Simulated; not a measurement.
# LaO4, r2SCAN: a self-consistent calculation at fixed positions

Program: an electronic-structure code (development build), plane waves with its own PAW datasets. The system is an isolated atom, molecule or cluster in a periodic box.

## Input

Lengths are in Å, energies in eV and positions fractional. Keys for the starting density, mixing and convergence are left out.

```yaml
crystal:
  lattice:
    - [11.820571, 0.0, 0.0]
    - [0.0, 11.812984, 0.0]
    - [0.0, 0.0, 11.718407]
  atoms:
    - { symbol: La, position: [0.482143806, 0.466673501, 0.496534337], spin: 0.2 }
    - { symbol: O, position: [0.353940016, 0.437379866, 0.324132365], spin: 0.2 }
    - { symbol: O, position: [0.561263375, 0.668883413, 0.492609275], spin: 0.2 }
    - { symbol: O, position: [0.646059984, 0.331116587, 0.485725883], spin: 0.2 }
    - { symbol: O, position: [0.371725166, 0.451090992, 0.675867635], spin: 0.2 }
kpoints:
  mp_grid: { grid: [1, 1, 1], shift: [0.0, 0.0, 0.0] }
magnetization:
  spin_polarized: true
scf:
  occupations: { method: fermi_dirac }
hamiltonian:
  pseudopotentials: { kind: paw }
  xc: r2scan
basis:
  ecutwfc: 500
```

## Result

- Free energy: -8527.3646 eV per cell, -1705.4729 eV per atom (its zero depends on the PAW datasets)
- Energy extrapolated to zero smearing: -8527.2702 eV per cell
- Valence electrons: 35
- k-points at the start of the run: 1
- Spin: collinear
- Total spin moment of the cell: about 5.0 μB

Electrons near each atom are the smooth valence density's integral over a sphere (radii in Å: La 1.40, O 0.95). The spheres may overlap, only waves up to 11 Å⁻¹ are summed, and the values aren't ionic charges. The spin moments are the program's own, from other spheres that don't overlap.

| Atom | Electrons | Spin moment, μB |
|---|---|---|
| La 1 | 8.05 | -0.05 |
| O 2 | 5.26 | 1.22 |
| O 3 | 5.25 | 1.25 |
| O 4 | 5.27 | 1.17 |
| O 5 | 5.28 | 1.12 |

Long-wave Fourier components of the smooth valence density, as its integral over the cell times exp(-iG·r), in electrons:

| h k l | d, Å | Re | Im |
|---|---|---|---|
| 1 0 0 | 11.821 | -26.5 | -3.18 |
| 0 1 0 | 11.813 | -26.5 | -6.14 |
| 0 0 1 | 11.718 | -26.9 | -1.02 |
| 1 1 0 | 8.356 | 19.0 | 8.84 |
| 1 -1 0 | 8.356 | 21.3 | 3.36 |
| 1 0 1 | 8.322 | 21.4 | -1.72 |
| 1 0 -1 | 8.322 | 21.1 | -2.32 |
| 0 1 1 | 8.319 | 18.6 | 4.04 |
| 0 1 -1 | 8.319 | 20.0 | 3.25 |
| 1 1 1 | 6.803 | -15.8 | -2.23 |
| 1 1 -1 | 6.803 | -16.2 | -2.73 |
| 1 -1 1 | 6.803 | -15.1 | -0.12 |
| 1 -1 -1 | 6.803 | -14.6 | -0.03 |
| 2 0 0 | 5.910 | 8.30 | 3.51 |

This state isn't known to be the ground state.
